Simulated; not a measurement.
# O2Ce2S, LDA with spin-orbit coupling: a self-consistent calculation at fixed positions

Program: an electronic-structure code (development build), plane waves with its own PAW datasets. The cell is a known structure type with other elements put in, at an estimated volume. It was generated, and needn't be a real material.

## Input

Lengths are in Å, energies in eV and positions fractional. Keys for the starting density, mixing and convergence are left out.

```yaml
crystal:
  lattice:
    - [1.961885, 3.39808, 0.0]
    - [-1.961885, 3.39808, 0.0]
    - [0.0, 0.0, 6.789924]
  atoms:
    - { symbol: O, position: [0.3333, 0.3334, 0.372] }
    - { symbol: O, position: [0.6667, 0.6666, 0.628] }
    - { symbol: Ce, position: [0.6667, 0.6666, 0.268], spin: 1, spin_axis: [0.0, 0.0, 1.0] }
    - { symbol: Ce, position: [0.3333, 0.3334, 0.732], spin: 1, spin_axis: [0.0, 0.0, 1.0] }
    - { symbol: S, position: [0.0, 0.0, 0.0] }
kpoints:
  mp_grid: { grid: [5, 5, 3], shift: [0.0, 0.0, 0.5] }
magnetization:
  noncollinear: true
  spin_orbit: true
scf:
  occupations: { method: fermi_dirac, width: 0.0141 }
hamiltonian:
  pseudopotentials: { kind: paw_fr }
  xc: lda
basis:
  ecutwfc: 420
```

## Result

- Free energy: -14796.7978 eV per cell, -2959.3596 eV per atom (its zero depends on the PAW datasets)
- Energy extrapolated to zero smearing: -14796.7928 eV per cell
- Valence electrons: 42
- k-points at the start of the run: 24
- Spin: spinor wavefunctions
- Total spin moment of the cell: about (0.0, 0.0, 1.7) μB

Electrons near each atom are the smooth valence density's integral over a sphere (radii in Å: O 0.95, Ce 1.40, S 1.32). The spheres may overlap, only waves up to 11 Å⁻¹ are summed, and the values aren't ionic charges. The spin moments are the program's own, under a smooth weight round each atom that overlaps its neighbours', so an atom can show some of a neighbour's spin and they needn't add up to the total.

| Atom | Electrons | Spin moment (x, y, z), μB |
|---|---|---|
| O 1 | 5.65 | 0.00, 0.00, 0.02 |
| O 2 | 5.65 | 0.00, 0.00, 0.02 |
| Ce 3 | 9.38 | 0.00, 0.00, 0.67 |
| Ce 4 | 9.38 | 0.00, 0.00, 0.67 |
| S 5 | 5.43 | 0.00, 0.00, 0.01 |

Long-wave Fourier components of the smooth valence density, as its integral over the cell times exp(-iG·r), in electrons:

| h k l | d, Å | Re | Im |
|---|---|---|---|
| 0 0 1 | 6.790 | -4.93 | 0.00 |
| 0 1 0 | 3.398 | -7.22 | 0.00 |
| 1 0 0 | 3.398 | -7.21 | 0.00 |
| 1 1 0 | 3.398 | -7.21 | 0.00 |
| 0 0 2 | 3.395 | -7.99 | 0.00 |
| 0 1 1 | 3.039 | 8.86 | 0.00 |
| 0 1 -1 | 3.039 | 4.04 | 0.00 |
| 1 0 1 | 3.039 | 8.86 | 0.00 |
| 1 0 -1 | 3.039 | 4.03 | 0.00 |
| 1 1 1 | 3.039 | 4.03 | 0.00 |
| 1 1 -1 | 3.039 | 8.86 | 0.00 |
| 0 1 2 | 2.402 | 9.95 | 0.00 |
| 0 1 -2 | 2.402 | -0.83 | 0.00 |
| 1 0 2 | 2.402 | 9.94 | 0.00 |

This state isn't known to be the ground state. An open f shell has many self-consistent states, and a run often ends in a higher one.
